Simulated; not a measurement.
# BaCo2As2O8Cu, PBEsol: a self-consistent calculation at fixed positions

Program: an electronic-structure code (development build), plane waves with its own PAW datasets. The cell is a crystal's, with a point defect. It was generated, and needn't be a real material.

## Input

Lengths are in Å, energies in eV and positions fractional. Keys for the starting density, mixing and convergence are left out.

```yaml
crystal:
  lattice:
    - [5.245575, 0.054493, -0.024069]
    - [-2.575595, 4.536717, -0.050009]
    - [-0.069102, -3.154678, 7.687527]
  atoms:
    - { symbol: Ba, position: [0.016013, 0.02193, 0.998704] }
    - { symbol: Co, position: [0.163806, 0.308697, 0.504782] }
    - { symbol: Co, position: [0.802895, 0.636532, 0.491975] }
    - { symbol: As, position: [0.428391, 0.818462, 0.260408] }
    - { symbol: As, position: [0.577398, 0.19998, 0.727165] }
    - { symbol: O, position: [0.320251, 0.680181, 0.061422] }
    - { symbol: O, position: [0.633784, 0.298437, 0.965944] }
    - { symbol: O, position: [0.139239, 0.558698, 0.354718] }
    - { symbol: O, position: [0.788845, 0.908102, 0.342729] }
    - { symbol: O, position: [0.421011, 0.173395, 0.342693] }
    - { symbol: O, position: [0.860575, 0.424739, 0.648339] }
    - { symbol: O, position: [0.226828, 0.112399, 0.669149] }
    - { symbol: O, position: [0.589693, 0.798032, 0.64859] }
    - { symbol: Cu, position: [0.145942, 0.469461, 0.76957] }
kpoints:
  mp_grid: { grid: [4, 4, 3], shift: [0.0, 0.0, 0.5] }
magnetization:
  spin_polarized: false
scf:
  occupations: { method: fermi_dirac, width: 0.0479 }
  lower_state_search: "off"
hamiltonian:
  pseudopotentials: { kind: paw }
  xc: pbesol
basis:
  ecutwfc: 420
```

## Result

- Free energy: -36740.9430 eV per cell, -2624.3531 eV per atom (its zero depends on the PAW datasets)
- Energy extrapolated to zero smearing: -36740.8996 eV per cell
- Valence electrons: 141
- k-points at the start of the run: 26
- Spin: not polarised

Electrons near each atom are the smooth valence density's integral over a sphere (radii in Å: Ba 1.40, Co 1.39, As 1.40, O 0.95, Cu 1.40). The spheres may overlap, only waves up to 11 Å⁻¹ are summed, and the values aren't ionic charges.

| Atom | Electrons |
|---|---|
| Ba 1 | 7.31 |
| Co 2 | 16.87 |
| Co 3 | 16.49 |
| As 4 | 16.55 |
| As 5 | 15.87 |
| O 6 | 5.93 |
| O 7 | 5.55 |
| O 8 | 5.58 |
| O 9 | 5.66 |
| O 10 | 5.68 |
| O 11 | 5.92 |
| O 12 | 5.78 |
| O 13 | 5.54 |
| Cu 14 | 19.68 |

Long-wave Fourier components of the smooth valence density, as its integral over the cell times exp(-iG·r), in electrons:

| h k l | d, Å | Re | Im |
|---|---|---|---|
| 0 0 1 | 7.644 | -33.1 | 16.6 |
| 0 1 -1 | 4.498 | -16.8 | 19.0 |
| 1 0 0 | 4.480 | 0.61 | -12.7 |
| 1 -1 0 | 4.417 | -9.51 | 13.2 |
| 1 0 -1 | 4.292 | -7.43 | -15.0 |
| 1 -1 1 | 4.203 | -11.0 | -2.69 |
| 0 1 0 | 4.198 | -17.7 | -7.83 |
| 0 0 2 | 3.822 | -7.29 | 1.64 |
| 0 1 -2 | 3.619 | -6.75 | 2.69 |
| 1 0 1 | 3.544 | -9.59 | 5.16 |
| 1 -1 -1 | 3.533 | -17.3 | 6.75 |
| 1 0 -2 | 3.280 | 18.3 | 8.61 |
| 1 -1 2 | 3.224 | 33.0 | -13.7 |
| 0 1 1 | 3.190 | 36.1 | -13.9 |

This state isn't known to be the ground state.
